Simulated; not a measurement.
# Na8Ni2O6, a composed functional +U: a self-consistent calculation at fixed positions

Program: an electronic-structure code (development build), plane waves with its own PAW datasets. The cell is a known structure type with other elements put in, then strained and with its atoms displaced. It was generated, and needn't be a real material.

## Input

Lengths are in Å, energies in eV and positions fractional. Keys for the starting density, mixing and convergence are left out.

```yaml
crystal:
  lattice:
    - [8.036867, -0.127891, 0.061769]
    - [-2.314749, 5.861131, -0.078883]
    - [0.083758, -2.92318, 5.110394]
  atoms:
    - { symbol: Na, position: [0.265626, 0.803293, 0.730429] }
    - { symbol: Na, position: [0.077296, 0.646269, 0.15817] }
    - { symbol: Na, position: [0.176319, 0.274204, 0.63832] }
    - { symbol: Ni, position: [0.001648, 0.012023, 0.989982] }
    - { symbol: O, position: [0.857878, 0.672426, 0.99149] }
    - { symbol: O, position: [0.5332, 0.918322, 0.540418] }
    - { symbol: O, position: [0.068332, 0.293264, 0.290773] }
    - { symbol: Na, position: [0.778157, 0.810445, 0.403793] }
    - { symbol: Na, position: [0.605315, 0.650889, 0.739257] }
    - { symbol: Na, position: [0.399232, 0.494437, 0.226779] }
    - { symbol: Na, position: [0.716505, 0.282353, 0.959882] }
    - { symbol: O, position: [0.362481, 0.664602, 0.974694] }
    - { symbol: O, position: [0.054483, 0.904757, 0.661656] }
    - { symbol: O, position: [0.580798, 0.326663, 0.328268] }
    - { symbol: Na, position: [0.894853, 0.476109, 0.541894] }
    - { symbol: Ni, position: [0.484464, 0.014841, 0.302644] }
kpoints:
  mp_grid: { grid: [3, 4, 4], shift: [0.0, 0.0, 0.5] }
magnetization:
  spin_polarized: false
scf:
  occupations: { method: fermi_dirac, width: 0.0852 }
  lower_state_search: "off"
hamiltonian:
  pseudopotentials: { kind: paw }
  xc: { exchange: pbe, correlation: pbe }
  hubbard:
    projectors: all-electron-ortho-atomic
    sites:
      - { species: Ni, l: d, u_eff: 5.22 }
      - { species: O, l: p, u_eff: 2.8 }
basis:
  ecutwfc: 420
```

## Result

- Free energy: -26967.9073 eV per cell, -1685.4942 eV per atom (its zero depends on the PAW datasets)
- Energy extrapolated to zero smearing: -26967.9071 eV per cell
- Valence electrons: 144
- k-points at the start of the run: 24
- Spin: not polarised

Electrons near each atom are the smooth valence density's integral over a sphere (radii in Å: Na 1.40, Ni 1.38, O 0.95). The spheres may overlap, only waves up to 11 Å⁻¹ are summed, and the values aren't ionic charges.

| Atom | Electrons |
|---|---|
| Na 1 | 8.49 |
| Na 2 | 8.42 |
| Na 3 | 8.47 |
| Ni 4 | 18.49 |
| O 5 | 5.63 |
| O 6 | 5.65 |
| O 7 | 5.72 |
| Na 8 | 8.40 |
| Na 9 | 8.39 |
| Na 10 | 8.49 |
| Na 11 | 8.41 |
| O 12 | 5.63 |
| O 13 | 5.71 |
| O 14 | 5.71 |
| Na 15 | 8.51 |
| Ni 16 | 18.21 |

Eigenvalues of the Hubbard occupation matrices (for one spin):

- Ni 4 3d: 0.34 0.93 0.99 0.99 1.00
- O 5 2p: 0.79 0.93 0.94
- O 6 2p: 0.80 0.92 0.94
- O 7 2p: 0.83 0.90 0.93
- O 12 2p: 0.81 0.92 0.93
- O 13 2p: 0.83 0.92 0.93
- O 14 2p: 0.85 0.89 0.93
- Ni 16 3d: 0.32 0.93 0.99 0.99 1.00

Long-wave Fourier components of the smooth valence density, as its integral over the cell times exp(-iG·r), in electrons:

| h k l | d, Å | Re | Im |
|---|---|---|---|
| 1 0 0 | 7.294 | 3.15 | -0.08 |
| 1 -1 0 | 5.307 | -0.16 | -2.17 |
| 0 1 -1 | 5.079 | 12.2 | 4.16 |
| 0 0 1 | 5.079 | 1.85 | -10.4 |
| 0 1 0 | 5.026 | 9.68 | 13.3 |
| 1 -1 1 | 4.719 | 10.7 | 10.6 |
| 1 0 -1 | 4.596 | 14.4 | -15.9 |
| 1 0 1 | 3.841 | 18.0 | 12.4 |
| 2 -1 0 | 3.807 | 39.4 | -4.20 |
| 1 1 -1 | 3.774 | 17.2 | -10.1 |
| 2 0 0 | 3.647 | 26.8 | -4.80 |
| 1 1 0 | 3.507 | 1.03 | -4.67 |
| 2 -1 1 | 3.359 | 23.6 | -12.9 |
| 2 0 -1 | 3.270 | -6.40 | 29.6 |

This state isn't known to be the ground state.
